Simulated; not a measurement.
# SeIn2, PBE: a self-consistent calculation at fixed positions

Program: an electronic-structure code (development build), plane waves with its own PAW datasets. The cell is a known structure type with other elements put in, at an estimated volume. It was generated, and needn't be a real material.

## Input

Lengths are in Å, energies in eV and positions fractional. Keys for the starting density, mixing and convergence are left out.

```yaml
crystal:
  lattice:
    - [0.0, 3.494801, 3.494801]
    - [3.494801, 0.0, 3.494801]
    - [3.494801, 3.494801, 0.0]
  atoms:
    - { symbol: Se, position: [0.0, 0.0, 0.0] }
    - { symbol: In, position: [0.25, 0.25, 0.25] }
    - { symbol: In, position: [0.75, 0.75, 0.75] }
kpoints:
  mp_grid: { grid: [5, 5, 5], shift: [0.0, 0.0, 0.0] }
magnetization:
  spin_polarized: false
scf:
  occupations: { method: gaussian, width: 0.0242 }
  lower_state_search: "off"
hamiltonian:
  pseudopotentials: { kind: paw }
  xc: pbe
basis:
  ecutwfc: 420
```

## Result

- Free energy: -16664.9376 eV per cell, -5554.9792 eV per atom (its zero depends on the PAW datasets)
- Energy extrapolated to zero smearing: -16664.9372 eV per cell
- Valence electrons: 42
- k-points at the start of the run: 10
- Spin: not polarised

Electrons near each atom are the smooth valence density's integral over a sphere (radii in Å: Se 1.40, In 1.40). The spheres may overlap, only waves up to 11 Å⁻¹ are summed, and the values aren't ionic charges.

| Atom | Electrons |
|---|---|
| Se 1 | 14.91 |
| In 2 | 11.34 |
| In 3 | 11.34 |

Long-wave Fourier components of the smooth valence density, as its integral over the cell times exp(-iG·r), in electrons:

| h k l | d, Å | Re | Im |
|---|---|---|---|
| 0 1 0 | 4.035 | 12.8 | 0.00 |
| 1 0 0 | 4.035 | 12.8 | 0.00 |
| 0 0 1 | 4.035 | 12.8 | 0.00 |
| 1 1 1 | 4.035 | 12.8 | 0.00 |
| 1 1 0 | 3.495 | -5.14 | 0.00 |
| 0 1 1 | 3.495 | -5.14 | 0.00 |
| 1 0 1 | 3.495 | -5.14 | 0.00 |
| 1 -1 0 | 2.471 | 21.9 | 0.00 |
| 0 1 -1 | 2.471 | 21.9 | 0.00 |
| 1 0 -1 | 2.471 | 21.9 | 0.00 |
| 1 2 1 | 2.471 | 21.9 | 0.00 |
| 2 1 1 | 2.471 | 21.9 | 0.00 |
| 1 1 2 | 2.471 | 21.9 | 0.00 |
| 0 2 1 | 2.107 | 8.12 | 0.00 |

This state isn't known to be the ground state.
